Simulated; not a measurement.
# La4Pb2Zn10, PBE: a self-consistent calculation at fixed positions

Program: an electronic-structure code (development build), plane waves with its own PAW datasets. The cell is strained, with displaced atoms. It was generated, and needn't be a real material.

## Input

Lengths are in Å, energies in eV and positions fractional. Keys for the starting density, mixing and convergence are left out.

```yaml
crystal:
  lattice:
    - [4.487557, 0.016395, 0.014463]
    - [2.213477, -8.198596, -0.036325]
    - [-0.029122, -0.047454, -9.043473]
  atoms:
    - { symbol: La, position: [0.836945, 0.410021, 0.782456] }
    - { symbol: La, position: [0.192126, 0.569408, 0.265316] }
    - { symbol: La, position: [0.015818, 0.017819, 0.015508] }
    - { symbol: La, position: [0.043371, 0.991738, 0.510393] }
    - { symbol: Pb, position: [0.437089, 0.115606, 0.747543] }
    - { symbol: Pb, position: [0.544465, 0.876672, 0.249934] }
    - { symbol: Zn, position: [0.185432, 0.600864, 0.911915] }
    - { symbol: Zn, position: [0.841052, 0.365317, 0.368491] }
    - { symbol: Zn, position: [0.843011, 0.383669, 0.10496] }
    - { symbol: Zn, position: [0.129866, 0.655664, 0.597086] }
    - { symbol: Zn, position: [0.374659, 0.308043, 0.976449] }
    - { symbol: Zn, position: [0.680344, 0.705141, 0.487546] }
    - { symbol: Zn, position: [0.674006, 0.683916, 0.060807] }
    - { symbol: Zn, position: [0.326829, 0.310602, 0.521244] }
    - { symbol: Zn, position: [0.633637, 0.791159, 0.734522] }
    - { symbol: Zn, position: [0.331375, 0.22205, 0.254336] }
kpoints:
  mp_grid: { grid: [4, 3, 2], shift: [0.5, 0.5, 0.0] }
magnetization:
  spin_polarized: false
scf:
  occupations: { method: fermi_dirac }
  lower_state_search: "off"
hamiltonian:
  pseudopotentials: { kind: paw }
  xc: pbe
basis:
  ecutwfc: 420
```

## Result

- Free energy: -82006.1849 eV per cell, -5125.3866 eV per atom (its zero depends on the PAW datasets)
- Energy extrapolated to zero smearing: -82006.0532 eV per cell
- Valence electrons: 192
- k-points at the start of the run: 12
- Spin: not polarised

Electrons near each atom are the smooth valence density's integral over a sphere (radii in Å: La 1.40, Pb 1.40, Zn 1.40). The spheres may overlap, only waves up to 11 Å⁻¹ are summed, and the values aren't ionic charges.

| Atom | Electrons |
|---|---|
| La 1 | 8.34 |
| La 2 | 8.39 |
| La 3 | 8.21 |
| La 4 | 8.25 |
| Pb 5 | 12.35 |
| Pb 6 | 12.41 |
| Zn 7 | 11.32 |
| Zn 8 | 11.47 |
| Zn 9 | 11.61 |
| Zn 10 | 11.50 |
| Zn 11 | 11.58 |
| Zn 12 | 11.63 |
| Zn 13 | 11.57 |
| Zn 14 | 11.38 |
| Zn 15 | 11.32 |
| Zn 16 | 11.42 |

Long-wave Fourier components of the smooth valence density, as its integral over the cell times exp(-iG·r), in electrons:

| h k l | d, Å | Re | Im |
|---|---|---|---|
| 0 0 1 | 9.043 | 0.22 | -5.33 |
| 0 1 0 | 8.206 | -21.8 | -1.16 |
| 0 1 1 | 6.109 | -14.9 | -2.03 |
| 0 1 -1 | 6.045 | 2.75 | -11.2 |
| 0 0 2 | 4.521 | 5.97 | -5.19 |
| 1 0 0 | 4.337 | -11.0 | -3.08 |
| 1 1 0 | 4.321 | -39.2 | -3.25 |
| 0 2 0 | 4.103 | -27.7 | 3.55 |
| 0 1 2 | 3.978 | -4.31 | -2.05 |
| 0 1 -2 | 3.943 | -26.6 | 7.32 |
| 1 0 -1 | 3.924 | -8.37 | 3.75 |
| 1 1 -1 | 3.904 | 21.5 | -2.02 |
| 1 0 1 | 3.897 | 3.67 | 0.63 |
| 1 1 1 | 3.893 | -12.5 | -1.17 |

This state isn't known to be the ground state.
